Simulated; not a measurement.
# Sr2Cu3Cl2O4, PBE: a self-consistent calculation at fixed positions

Program: an electronic-structure code (development build), plane waves with its own PAW datasets. The cell is disordered. It was generated, and needn't be a real material.

## Input

Lengths are in Å, energies in eV and positions fractional. Keys for the starting density, mixing and convergence are left out.

```yaml
crystal:
  lattice:
    - [5.902133, -0.584248, -0.502128]
    - [-0.575351, 6.769562, -0.022163]
    - [-0.16687, -0.661864, 5.259074]
  atoms:
    - { symbol: Sr, position: [0.961303, 0.3349, 0.853621] }
    - { symbol: Sr, position: [0.248982, 0.856719, 0.034071] }
    - { symbol: Cu, position: [0.457665, 0.285585, 0.898005] }
    - { symbol: Cu, position: [0.288678, 0.29848, 0.356368] }
    - { symbol: Cu, position: [0.08194, 0.620446, 0.464202] }
    - { symbol: Cl, position: [0.106859, 0.996465, 0.5451] }
    - { symbol: Cl, position: [0.759586, 0.217858, 0.304079] }
    - { symbol: O, position: [0.798513, 0.785106, 0.304966] }
    - { symbol: O, position: [0.518195, 0.090016, 0.529537] }
    - { symbol: O, position: [0.444374, 0.56563, 0.685386] }
    - { symbol: O, position: [0.701278, 0.986706, 0.972141] }
kpoints:
  mp_grid: { grid: [3, 3, 4], shift: [0.5, 0.0, 0.0] }
magnetization:
  spin_polarized: false
scf:
  occupations: { method: gaussian, width: 0.2637 }
  lower_state_search: "off"
hamiltonian:
  pseudopotentials: { kind: paw }
  xc: pbe
basis:
  ecutwfc: 420
```

## Result

- Free energy: -31382.7700 eV per cell, -2852.9791 eV per atom (its zero depends on the PAW datasets)
- Energy extrapolated to zero smearing: -31382.6259 eV per cell
- Valence electrons: 115
- k-points at the start of the run: 19
- Spin: not polarised

Electrons near each atom are the smooth valence density's integral over a sphere (radii in Å: Sr 1.40, Cu 1.40, Cl 1.28, O 0.95). The spheres may overlap, only waves up to 11 Å⁻¹ are summed, and the values aren't ionic charges.

| Atom | Electrons |
|---|---|
| Sr 1 | 8.04 |
| Sr 2 | 7.99 |
| Cu 3 | 18.16 |
| Cu 4 | 18.22 |
| Cu 5 | 18.18 |
| Cl 6 | 6.21 |
| Cl 7 | 6.14 |
| O 8 | 5.27 |
| O 9 | 5.37 |
| O 10 | 5.32 |
| O 11 | 5.32 |

Long-wave Fourier components of the smooth valence density, as the integral over the cell of the density times exp(-iG·r), in electrons:

| h k l | d, Å | Re | Im |
|---|---|---|---|
| 0 1 0 | 6.609 | -7.55 | -23.2 |
| 1 0 0 | 5.805 | -4.54 | -24.3 |
| 0 0 1 | 5.218 | -13.4 | -4.62 |
| 1 -1 0 | 4.862 | 0.63 | -12.9 |
| 0 1 -1 | 4.423 | 7.12 | -8.28 |
| 1 0 -1 | 4.155 | -15.6 | 24.7 |
| 1 1 0 | 3.989 | -13.2 | 38.2 |
| 0 1 1 | 3.831 | 14.6 | -12.4 |
| 1 0 1 | 3.654 | -22.1 | 2.14 |
| 1 -1 1 | 3.558 | 4.94 | -5.39 |
| 1 -1 -1 | 3.556 | 1.03 | 3.02 |
| 1 1 -1 | 3.480 | 5.96 | -23.6 |
| 0 2 0 | 3.304 | -23.0 | 3.47 |
| 1 -2 0 | 3.151 | 4.88 | 18.5 |

This state isn't known to be the ground state.
